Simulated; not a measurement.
# Pt4Hg2Se6, revPBE: a self-consistent calculation at fixed positions

Program: an electronic-structure code (development build), plane waves with its own PAW datasets. The cell is strained, with displaced atoms. It was generated, and needn't be a real material. It carries a charge of +1 e.

## Input

Lengths are in Å, energies in eV and positions fractional. Keys for the starting density, mixing and convergence are left out.

```yaml
crystal:
  lattice:
    - [7.317194, 0.015585, -0.013502]
    - [0.015585, 7.310237, 0.082746]
    - [-0.009731, 0.059635, 5.170577]
  atoms:
    - { symbol: Pt, position: [0.026561, 0.990044, 0.006967] }
    - { symbol: Pt, position: [0.49934, 0.968874, 0.983396] }
    - { symbol: Pt, position: [0.995714, 0.492966, 0.99971] }
    - { symbol: Pt, position: [0.500378, 0.498244, 0.019142] }
    - { symbol: Hg, position: [0.305977, 0.666961, 0.343821] }
    - { symbol: Hg, position: [0.68425, 0.331134, 0.678366] }
    - { symbol: Se, position: [0.831908, 0.219143, 0.247814] }
    - { symbol: Se, position: [0.819833, 0.638887, 0.246568] }
    - { symbol: Se, position: [0.344519, 0.178627, 0.270418] }
    - { symbol: Se, position: [0.170902, 0.825778, 0.749059] }
    - { symbol: Se, position: [0.642845, 0.811666, 0.7277] }
    - { symbol: Se, position: [0.184141, 0.381646, 0.76674] }
kpoints:
  mp_grid: { grid: [3, 3, 4], shift: [0.5, 0.0, 0.0] }
magnetization:
  spin_polarized: false
scf:
  occupations: { method: fermi_dirac }
  lower_state_search: "off"
hamiltonian:
  pseudopotentials: { kind: paw }
  xc: revpbe
total_charge: 1
basis:
  ecutwfc: 420
```

## Result

- Free energy: -110623.3217 eV per cell, -9218.6101 eV per atom (its zero depends on the PAW datasets)
- Energy extrapolated to zero smearing: -110623.1826 eV per cell
- Valence electrons: 207
- k-points at the start of the run: 19
- Spin: not polarised

Electrons near each atom are the smooth valence density's integral over a sphere (radii in Å: Pt 1.40, Hg 1.40, Se 1.40). The spheres may overlap, only waves up to 11 Å⁻¹ are summed, and the values aren't ionic charges.

| Atom | Electrons |
|---|---|
| Pt 1 | 17.04 |
| Pt 2 | 17.17 |
| Pt 3 | 17.67 |
| Pt 4 | 16.79 |
| Hg 5 | 18.57 |
| Hg 6 | 18.55 |
| Se 7 | 14.88 |
| Se 8 | 15.25 |
| Se 9 | 14.79 |
| Se 10 | 15.31 |
| Se 11 | 15.33 |
| Se 12 | 15.52 |

Long-wave Fourier components of the smooth valence density, as the integral over the cell of the density times exp(-iG·r), in electrons:

| h k l | d, Å | Re | Im |
|---|---|---|---|
| 1 0 0 | 7.317 | -4.86 | -3.70 |
| 0 1 0 | 7.309 | -17.1 | 3.46 |
| 1 1 0 | 5.182 | 7.62 | -8.20 |
| 0 0 1 | 5.170 | 41.3 | 0.16 |
| 1 -1 0 | 5.160 | -15.2 | -2.77 |
| 0 1 1 | 4.267 | -0.94 | 3.73 |
| 1 0 -1 | 4.230 | 8.02 | 2.02 |
| 1 0 1 | 4.215 | 8.66 | -3.64 |
| 0 1 -1 | 4.176 | 10.4 | -3.50 |
| 1 -1 -1 | 3.687 | 13.7 | 1.93 |
| 1 1 1 | 3.685 | -15.4 | -5.28 |
| 2 0 0 | 3.659 | -6.64 | -4.63 |
| 0 2 0 | 3.654 | -0.70 | 12.0 |
| 1 1 -1 | 3.635 | -8.59 | -4.04 |

This state isn't known to be the ground state.
